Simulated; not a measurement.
# Mg3As2Sc2Si4, r2SCAN: a self-consistent calculation at fixed positions

Program: an electronic-structure code (development build), plane waves with its own PAW datasets. The cell is a stack of two films. It was generated, and needn't be a real material.

## Input

Lengths are in Å, energies in eV and positions fractional. Keys for the starting density, mixing and convergence are left out.

```yaml
crystal:
  lattice:
    - [3.871287, -0.015853, -0.076564]
    - [1.94937, -3.418761, -0.032077]
    - [-0.28892, -0.027038, 15.123743]
  atoms:
    - { symbol: Mg, position: [0.930503, 0.219083, 0.256972] }
    - { symbol: As, position: [0.309596, 0.553653, 0.394378] }
    - { symbol: As, position: [0.625673, 0.890018, 0.154516] }
    - { symbol: Mg, position: [0.336331, 0.496283, 0.087629] }
    - { symbol: Mg, position: [0.632199, 0.866963, 0.443232] }
    - { symbol: Sc, position: [0.008109, 0.40129, 0.585274] }
    - { symbol: Sc, position: [0.063299, 0.298024, 0.800842] }
    - { symbol: Si, position: [0.336815, 0.688088, 0.694903] }
    - { symbol: Si, position: [0.416858, 0.67463, 0.910408] }
    - { symbol: Si, position: [0.65161, 0.101349, 0.690246] }
    - { symbol: Si, position: [0.743896, 0.050708, 0.907382] }
kpoints:
  mp_grid: { grid: [5, 5, 2], shift: [0.5, 0.5, 0.0] }
magnetization:
  spin_polarized: false
scf:
  occupations: { method: fermi_dirac }
  lower_state_search: "off"
hamiltonian:
  pseudopotentials: { kind: paw }
  xc: r2scan
basis:
  ecutwfc: 500
```

## Result

- Free energy: -22347.0247 eV per cell, -2031.5477 eV per atom (its zero depends on the PAW datasets)
- Energy extrapolated to zero smearing: -22346.9555 eV per cell
- Valence electrons: 98
- k-points at the start of the run: 26
- Spin: not polarised

Electrons near each atom are the smooth valence density's integral over a sphere (radii in Å: Mg 1.40, As 1.40, Sc 1.40, Si 1.40). The spheres may overlap, only waves up to 11 Å⁻¹ are summed, and the values aren't ionic charges.

| Atom | Electrons |
|---|---|
| Mg 1 | 8.79 |
| As 2 | 14.36 |
| As 3 | 14.42 |
| Mg 4 | 9.17 |
| Mg 5 | 9.46 |
| Sc 6 | 9.65 |
| Sc 7 | 9.95 |
| Si 8 | 4.08 |
| Si 9 | 3.82 |
| Si 10 | 4.09 |
| Si 11 | 3.83 |

Long-wave Fourier components of the smooth valence density, as its integral over the cell times exp(-iG·r), in electrons:

| h k l | d, Å | Re | Im |
|---|---|---|---|
| 0 0 1 | 15.115 | -6.66 | -12.7 |
| 0 0 2 | 7.558 | -5.21 | -2.04 |
| 0 0 3 | 5.038 | -14.0 | -16.1 |
| 0 0 4 | 3.779 | -18.7 | 6.43 |
| 0 1 0 | 3.411 | -9.27 | -0.75 |
| 1 1 0 | 3.377 | -10.3 | 2.64 |
| 1 0 0 | 3.354 | -3.57 | -2.51 |
| 0 1 1 | 3.330 | 16.4 | -5.88 |
| 0 1 -1 | 3.324 | -3.81 | 1.77 |
| 1 1 -1 | 3.319 | -6.12 | 5.38 |
| 1 0 -1 | 3.299 | -8.70 | -11.5 |
| 1 1 1 | 3.274 | 11.4 | -2.63 |
| 1 0 1 | 3.250 | -0.08 | 14.7 |
| 1 1 -2 | 3.121 | -1.84 | 0.34 |

This state isn't known to be the ground state.
